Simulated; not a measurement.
# Bi12S12O8, r2SCAN: a self-consistent calculation at fixed positions

Program: an electronic-structure code (development build), plane waves with its own PAW datasets. The cell is a slab in vacuum. It was generated, and needn't be a real material.

## Input

Lengths are in Å, energies in eV and positions fractional. Keys for the starting density, mixing and convergence are left out.

```yaml
crystal:
  lattice:
    - [3.966148, 0.0, 0.0]
    - [-0.156285, 4.002107, 0.0]
    - [0.0, 0.0, 56.70311243]
  atoms:
    - { symbol: Bi, position: [0.188595, 0.270389, 0.32879769] }
    - { symbol: Bi, position: [0.639817, 0.815505, 0.69877508] }
    - { symbol: Bi, position: [0.252778, 0.338994, 0.41300146] }
    - { symbol: Bi, position: [0.683642, 0.881244, 0.78497981] }
    - { symbol: Bi, position: [0.300731, 0.34958, 0.21791625] }
    - { symbol: Bi, position: [0.653036, 0.86757, 0.5891236] }
    - { symbol: Bi, position: [0.786444, 0.761367, 0.14990359] }
    - { symbol: Bi, position: [0.201932, 0.309369, 0.52813757] }
    - { symbol: Bi, position: [0.838089, 0.878967, 0.46286403] }
    - { symbol: Bi, position: [0.127788, 0.233953, 0.82984955] }
    - { symbol: Bi, position: [0.789199, 0.822711, 0.28450461] }
    - { symbol: Bi, position: [0.242465, 0.31359, 0.65956059] }
    - { symbol: S, position: [0.298455, 0.377394, 0.2614876] }
    - { symbol: S, position: [0.707484, 0.831539, 0.63434828] }
    - { symbol: S, position: [0.256156, 0.345934, 0.48407442] }
    - { symbol: S, position: [0.695737, 0.799919, 0.85009641] }
    - { symbol: S, position: [0.408218, 0.360481, 0.15717658] }
    - { symbol: S, position: [0.681183, 0.762448, 0.53184478] }
    - { symbol: S, position: [0.774557, 0.808738, 0.21414335] }
    - { symbol: S, position: [0.227504, 0.313419, 0.57881768] }
    - { symbol: S, position: [0.75801, 0.864605, 0.38387937] }
    - { symbol: S, position: [0.205164, 0.368445, 0.75914795] }
    - { symbol: S, position: [0.804509, 0.847314, 0.35295706] }
    - { symbol: S, position: [0.172041, 0.29957, 0.72240159] }
    - { symbol: O, position: [0.684128, 0.307114, 0.30465201] }
    - { symbol: O, position: [0.170058, 0.873472, 0.68035126] }
    - { symbol: O, position: [0.314427, 0.770116, 0.30790666] }
    - { symbol: O, position: [0.663331, 0.378176, 0.68621728] }
    - { symbol: O, position: [0.693067, 0.282853, 0.43187602] }
    - { symbol: O, position: [0.093267, 0.867934, 0.80731431] }
    - { symbol: O, position: [0.229946, 0.872921, 0.43585787] }
    - { symbol: O, position: [0.763331, 0.368541, 0.80534529] }
kpoints:
  mp_grid: { grid: [5, 5, 1], shift: [0.0, 0.5, 0.0] }
magnetization:
  spin_polarized: false
scf:
  occupations: { method: gaussian, width: 0.0458 }
  lower_state_search: "off"
hamiltonian:
  pseudopotentials: { kind: paw }
  xc: r2scan
efield:
  axis: 3
  dipole_correction: true
basis:
  ecutwfc: 500
```

## Result

- Free energy: -164344.1988 eV per cell, -5135.7562 eV per atom (its zero depends on the PAW datasets)
- Energy extrapolated to zero smearing: -164344.1899 eV per cell
- Valence electrons: 300
- k-points at the start of the run: 13
- Spin: not polarised

Electrons near each atom are the smooth valence density's integral over a sphere (radii in Å: Bi 1.40, S 1.32, O 0.95). The spheres may overlap, only waves up to 11 Å⁻¹ are summed, and the values aren't ionic charges.

| Atom | Electrons |
|---|---|
| Bi 1 | 12.61 |
| Bi 2 | 13.03 |
| Bi 3 | 12.66 |
| Bi 4 | 12.68 |
| Bi 5 | 12.72 |
| Bi 6 | 12.70 |
| Bi 7 | 12.93 |
| Bi 8 | 12.75 |
| Bi 9 | 12.56 |
| Bi 10 | 12.94 |
| Bi 11 | 12.57 |
| Bi 12 | 12.64 |
| S 13 | 5.34 |
| S 14 | 5.27 |
| S 15 | 5.35 |
| S 16 | 5.13 |
| S 17 | 5.48 |
| S 18 | 5.32 |
| S 19 | 5.31 |
| S 20 | 5.33 |
| S 21 | 5.85 |
| S 22 | 5.31 |
| S 23 | 5.94 |
| S 24 | 5.37 |
| O 25 | 5.63 |
| O 26 | 5.76 |
| O 27 | 5.63 |
| O 28 | 5.83 |
| O 29 | 5.65 |
| O 30 | 5.83 |
| O 31 | 5.64 |
| O 32 | 5.70 |

Long-wave Fourier components of the smooth valence density, as its integral over the cell times exp(-iG·r), in electrons:

| h k l | d, Å | Re | Im |
|---|---|---|---|
| 0 0 1 | 56.703 | -93.5 | 4.48 |
| 0 0 2 | 28.352 | -71.1 | 8.80 |
| 0 0 3 | 18.901 | -18.7 | -11.4 |
| 0 0 4 | 14.176 | 4.74 | -3.37 |
| 0 0 5 | 11.341 | 6.89 | -16.9 |
| 0 0 6 | 9.450 | 39.4 | 25.5 |
| 0 0 7 | 8.100 | 28.0 | 20.9 |
| 0 0 8 | 7.088 | -62.6 | -15.7 |
| 0 0 9 | 6.300 | 15.9 | -15.3 |
| 0 0 10 | 5.670 | 13.5 | -15.0 |
| 0 0 11 | 5.155 | -33.9 | 13.0 |
| 0 0 12 | 4.725 | -0.01 | 5.44 |
| 0 0 13 | 4.362 | 24.9 | 30.8 |
| 0 0 14 | 4.050 | 15.0 | -18.6 |

This state isn't known to be the ground state.
